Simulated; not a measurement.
# Cr2F2Cl2, Hartree-Fock: a self-consistent calculation at fixed positions

Program: an electronic-structure code (development build), plane waves with its own PAW datasets. The cell is a known structure type with other elements put in, then strained and with its atoms displaced. It was generated, and needn't be a real material.

## Input

Lengths are in Å, energies in eV and positions fractional. Keys for the starting density, mixing and convergence are left out.

```yaml
crystal:
  lattice:
    - [3.684679, 0.043324, 0.064849]
    - [0.043204, 3.509984, 0.037068]
    - [0.137401, 0.078757, 7.59461]
  atoms:
    - { symbol: Cr, position: [0.024104, 0.537949, 0.062547], spin: 3.0 }
    - { symbol: Cr, position: [0.474916, 0.968193, 0.925786], spin: -3.0 }
    - { symbol: F, position: [0.98619, 0.956939, 0.940716], spin: 0.0 }
    - { symbol: F, position: [0.493819, 0.507977, 0.067796], spin: 0.0 }
    - { symbol: Cl, position: [0.992118, 0.008144, 0.312093], spin: 0.0 }
    - { symbol: Cl, position: [0.493608, 0.492607, 0.705661], spin: 0.0 }
kpoints:
  mp_grid: { grid: [5, 5, 3], shift: [0, 0, 0] }
magnetization:
  spin_polarized: true
scf:
  occupations: { method: gaussian, width: 0.0738 }
hamiltonian:
  pseudopotentials: { kind: paw }
  xc: hf
basis:
  ecutwfc: 420
```

## Result

- Free energy: -10433.0970 eV per cell, -1738.8495 eV per atom (its zero depends on the PAW datasets)
- Energy extrapolated to zero smearing: -10433.0970 eV per cell
- Valence electrons: 56
- k-points at the start of the run: 38
- Spin: collinear
- Total spin moment of the cell: about 0.0 μB

Electrons near each atom are the smooth valence density's integral over a sphere (radii in Å: Cr 1.40, F 0.96, Cl 1.28). The spheres may overlap, only waves up to 11 Å⁻¹ are summed, and the values aren't ionic charges. The spin moments are the program's own, from other spheres that don't overlap.

| Atom | Electrons | Spin moment, μB |
|---|---|---|
| Cr 1 | 14.61 | 2.89 |
| Cr 2 | 14.09 | -3.01 |
| F 3 | 7.12 | 0.02 |
| F 4 | 7.07 | 0.00 |
| Cl 5 | 6.30 | 0.02 |
| Cl 6 | 6.36 | -0.03 |

Long-wave Fourier components of the smooth valence density, as its integral over the cell times exp(-iG·r), in electrons:

| h k l | d, Å | Re | Im |
|---|---|---|---|
| 0 0 1 | 7.590 | 31.3 | 0.69 |
| 0 0 2 | 3.795 | 14.7 | 1.44 |
| 1 0 0 | 3.682 | -0.02 | -2.94 |
| 0 1 0 | 3.509 | -0.16 | 5.89 |
| 1 0 1 | 3.360 | 0.17 | -14.1 |
| 1 0 -1 | 3.268 | -0.22 | 8.63 |
| 0 1 1 | 3.210 | -1.16 | 10.5 |
| 0 1 -1 | 3.160 | -0.30 | 0.79 |
| 1 0 2 | 2.691 | 1.33 | -3.85 |
| 0 1 2 | 2.603 | -0.88 | 26.7 |
| 1 0 -2 | 2.597 | 2.14 | 0.78 |
| 1 1 0 | 2.571 | -0.57 | 2.22 |
| 0 1 -2 | 2.551 | 0.35 | -18.8 |
| 0 0 3 | 2.530 | 12.5 | -0.50 |

This state isn't known to be the ground state. A hybrid can settle in a wrong state on a partly filled d or f shell, so these values are doubtful.
